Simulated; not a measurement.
# BiTe2CuCa2Se2, r2SCAN: a self-consistent calculation at fixed positions

Program: an electronic-structure code (development build), plane waves with its own PAW datasets. The cell is a stack of two films. It was generated, and needn't be a real material.

## Input

Lengths are in Å, energies in eV and positions fractional. Keys for the starting density, mixing and convergence are left out.

```yaml
crystal:
  lattice:
    - [4.343375, 0.05534, -0.042529]
    - [2.219613, 3.585094, -0.093228]
    - [-0.151053, -0.295137, 15.233187]
  atoms:
    - { symbol: Bi, position: [0.541554, 0.420887, 0.309678] }
    - { symbol: Te, position: [0.909423, 0.698334, 0.43594] }
    - { symbol: Te, position: [0.213618, 0.019708, 0.187871] }
    - { symbol: Cu, position: [0.891676, 0.723515, 0.065069] }
    - { symbol: Ca, position: [0.219712, 0.900639, 0.702678] }
    - { symbol: Ca, position: [0.565229, 0.219477, 0.912907] }
    - { symbol: Se, position: [0.589131, 0.233757, 0.572745] }
    - { symbol: Se, position: [0.923551, 0.585108, 0.802867] }
kpoints:
  mp_grid: { grid: [5, 5, 2], shift: [0.0, 0.0, 0.0] }
magnetization:
  spin_polarized: false
scf:
  occupations: { method: cold, width: 0.0106 }
  lower_state_search: "off"
hamiltonian:
  pseudopotentials: { kind: paw }
  xc: r2scan
basis:
  ecutwfc: 500
```

## Result

- Free energy: -47636.1954 eV per cell, -5954.5244 eV per atom (its zero depends on the PAW datasets)
- Energy extrapolated to zero smearing: -47636.1954 eV per cell
- Valence electrons: 118
- k-points at the start of the run: 26
- Spin: not polarised

Electrons near each atom are the smooth valence density's integral over a sphere (radii in Å: Bi 1.40, Te 1.40, Cu 1.40, Ca 1.40, Se 1.40). The spheres may overlap, only waves up to 11 Å⁻¹ are summed, and the values aren't ionic charges.

| Atom | Electrons |
|---|---|
| Bi 1 | 12.76 |
| Te 2 | 14.00 |
| Te 3 | 14.10 |
| Cu 4 | 18.12 |
| Ca 5 | 8.41 |
| Ca 6 | 8.35 |
| Se 7 | 14.96 |
| Se 8 | 15.22 |

Long-wave Fourier components of the smooth valence density, as its integral over the cell times exp(-iG·r), in electrons:

| h k l | d, Å | Re | Im |
|---|---|---|---|
| 0 0 1 | 15.222 | -0.12 | -5.47 |
| 0 0 2 | 7.611 | -3.40 | -3.82 |
| 0 0 3 | 5.074 | -9.14 | -9.32 |
| 0 0 4 | 3.805 | -2.21 | -16.1 |
| 1 1 0 | 3.748 | -10.9 | 22.3 |
| 1 1 -1 | 3.671 | -9.32 | 1.22 |
| 1 0 0 | 3.664 | 10.7 | 16.1 |
| 1 1 1 | 3.609 | -20.7 | -10.0 |
| 1 0 1 | 3.566 | 9.63 | 0.55 |
| 1 0 -1 | 3.559 | 19.3 | -2.56 |
| 0 1 0 | 3.554 | -6.30 | 11.5 |
| 0 1 -1 | 3.492 | -1.17 | 16.1 |
| 0 1 1 | 3.432 | 6.58 | 8.67 |
| 1 1 -2 | 3.413 | -5.45 | 34.5 |

This state isn't known to be the ground state.
